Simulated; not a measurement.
# Y2Ta2Sb2O10, r2SCAN: a self-consistent calculation at fixed positions

Program: an electronic-structure code (development build), plane waves with its own PAW datasets. The cell is a known structure type with other elements put in, at an estimated volume. It was generated, and needn't be a real material.

## Input

Lengths are in Å, energies in eV and positions fractional. Keys for the starting density, mixing and convergence are left out.

```yaml
crystal:
  lattice:
    - [4.121769, 4.416324, 0.0]
    - [4.121769, -4.416324, 0.0]
    - [4.018644, 0.0, -7.089945]
  atoms:
    - { symbol: "Y", position: [0.3128, 0.6872, 0.25] }
    - { symbol: "Y", position: [0.6872, 0.3128, 0.75] }
    - { symbol: Ta, position: [0.0, 0.0, 0.0] }
    - { symbol: Ta, position: [0.0, 0.0, 0.5] }
    - { symbol: Sb, position: [0.36046, 0.63954, 0.75] }
    - { symbol: Sb, position: [0.63954, 0.36046, 0.25] }
    - { symbol: O, position: [0.0673, 0.9327, 0.25] }
    - { symbol: O, position: [0.9327, 0.0673, 0.75] }
    - { symbol: O, position: [0.6976, 0.7006, 0.1495] }
    - { symbol: O, position: [0.2994, 0.3024, 0.3505] }
    - { symbol: O, position: [0.3024, 0.2994, 0.8505] }
    - { symbol: O, position: [0.7006, 0.6976, 0.6495] }
    - { symbol: O, position: [0.2377, 0.7639, 0.94] }
    - { symbol: O, position: [0.2361, 0.7623, 0.56] }
    - { symbol: O, position: [0.7623, 0.2361, 0.06] }
    - { symbol: O, position: [0.7639, 0.2377, 0.44] }
kpoints:
  mp_grid: { grid: [3, 3, 3], shift: [0.5, 0.5, 0.5] }
magnetization:
  spin_polarized: false
scf:
  occupations: { method: fermi_dirac }
  lower_state_search: "off"
hamiltonian:
  pseudopotentials: { kind: paw }
  xc: r2scan
basis:
  ecutwfc: 500
```

## Result

- Free energy: -46297.7303 eV per cell, -2893.6081 eV per atom (its zero depends on the PAW datasets)
- Energy extrapolated to zero smearing: -46297.5952 eV per cell
- Valence electrons: 138
- k-points at the start of the run: 10
- Spin: not polarised

Electrons near each atom are the smooth valence density's integral over a sphere (radii in Å: Y 1.40, Ta 1.40, Sb 1.40, O 0.95). The spheres may overlap, only waves up to 11 Å⁻¹ are summed, and the values aren't ionic charges.

| Atom | Electrons |
|---|---|
| Y 1 | 8.99 |
| Y 2 | 8.99 |
| Ta 3 | 11.13 |
| Ta 4 | 11.13 |
| Sb 5 | 14.16 |
| Sb 6 | 14.16 |
| O 7 | 5.75 |
| O 8 | 5.75 |
| O 9 | 5.84 |
| O 10 | 5.84 |
| O 11 | 5.84 |
| O 12 | 5.84 |
| O 13 | 5.77 |
| O 14 | 5.77 |
| O 15 | 5.77 |
| O 16 | 5.77 |

Long-wave Fourier components of the smooth valence density, as its integral over the cell times exp(-iG·r), in electrons:

| h k l | d, Å | Re | Im |
|---|---|---|---|
| 0 1 0 | 5.567 | 3.26 | 0.00 |
| 1 0 0 | 5.567 | 3.26 | 0.00 |
| 0 1 1 | 5.525 | -6.94 | 0.00 |
| 1 0 1 | 5.525 | 6.94 | 0.00 |
| 1 -1 0 | 4.416 | 11.1 | 0.00 |
| 1 -1 1 | 3.749 | -17.1 | 0.00 |
| 1 -1 -1 | 3.749 | 17.1 | 0.00 |
| 0 1 -1 | 3.739 | 7.13 | 0.00 |
| 1 0 -1 | 3.739 | -7.13 | 0.00 |
| 0 1 2 | 3.700 | 45.7 | 0.00 |
| 1 0 2 | 3.700 | 45.7 | 0.00 |
| 1 1 0 | 3.586 | 61.7 | 0.00 |
| 0 0 2 | 3.545 | -18.4 | 0.00 |
| 1 1 2 | 3.541 | -18.8 | 0.00 |

This state isn't known to be the ground state.
